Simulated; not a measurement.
# NiCl2, PBE: a self-consistent calculation at fixed positions

Program: an electronic-structure code (development build), plane waves with its own PAW datasets. The cell is strained, with displaced atoms. It was generated, and needn't be a real material.

## Input

Lengths are in Å, energies in eV and positions fractional. Keys for the starting density, mixing and convergence are left out.

```yaml
crystal:
  lattice:
    - [3.457726, -9.6e-05, 0.008989]
    - [-1.728946, 2.995369, -0.007082]
    - [0.014716, -2.001749, 5.660322]
  atoms:
    - { symbol: Ni, position: [0.00991, 0.983388, 0.968871] }
    - { symbol: Cl, position: [0.255838, 0.490236, 0.753757] }
    - { symbol: Cl, position: [0.708711, 0.454372, 0.224955] }
kpoints:
  mp_grid: { grid: [6, 6, 3], shift: [0.0, 0.0, 0.0] }
magnetization:
  spin_polarized: false
scf:
  occupations: { method: fermi_dirac }
  lower_state_search: "off"
hamiltonian:
  pseudopotentials: { kind: paw }
  xc: pbe
basis:
  ecutwfc: 420
```

## Result

- Free energy: -7999.9112 eV per cell, -2666.6371 eV per atom (its zero depends on the PAW datasets)
- Energy extrapolated to zero smearing: -7999.8074 eV per cell
- Valence electrons: 32
- k-points at the start of the run: 56
- Spin: not polarised

Electrons near each atom are the smooth valence density's integral over a sphere (radii in Å: Ni 1.38, Cl 1.28). The spheres may overlap, only waves up to 11 Å⁻¹ are summed, and the values aren't ionic charges.

| Atom | Electrons |
|---|---|
| Ni 1 | 17.44 |
| Cl 2 | 6.25 |
| Cl 3 | 6.18 |

Long-wave Fourier components of the smooth valence density, as its integral over the cell times exp(-iG·r), in electrons:

| h k l | d, Å | Re | Im |
|---|---|---|---|
| 0 0 1 | 5.659 | 17.1 | 3.21 |
| 1 0 0 | 2.951 | 12.4 | -0.95 |
| 0 1 -1 | 2.951 | 13.5 | -1.21 |
| 1 -1 0 | 2.946 | 13.5 | -2.24 |
| 0 0 2 | 2.829 | 6.00 | 4.21 |
| 1 -1 1 | 2.829 | 6.83 | 0.35 |
| 0 1 0 | 2.823 | 6.86 | 0.27 |
| 1 0 -1 | 2.821 | 6.36 | -3.66 |
| 1 0 1 | 2.451 | 16.7 | 2.46 |
| 0 1 -2 | 2.449 | 16.4 | -3.27 |
| 1 -1 -1 | 2.441 | 16.1 | -4.93 |
| 1 -1 2 | 2.252 | 10.3 | 2.50 |
| 0 1 1 | 2.244 | 10.1 | 3.18 |
| 1 0 -2 | 2.242 | 10.1 | -5.03 |

This state isn't known to be the ground state.
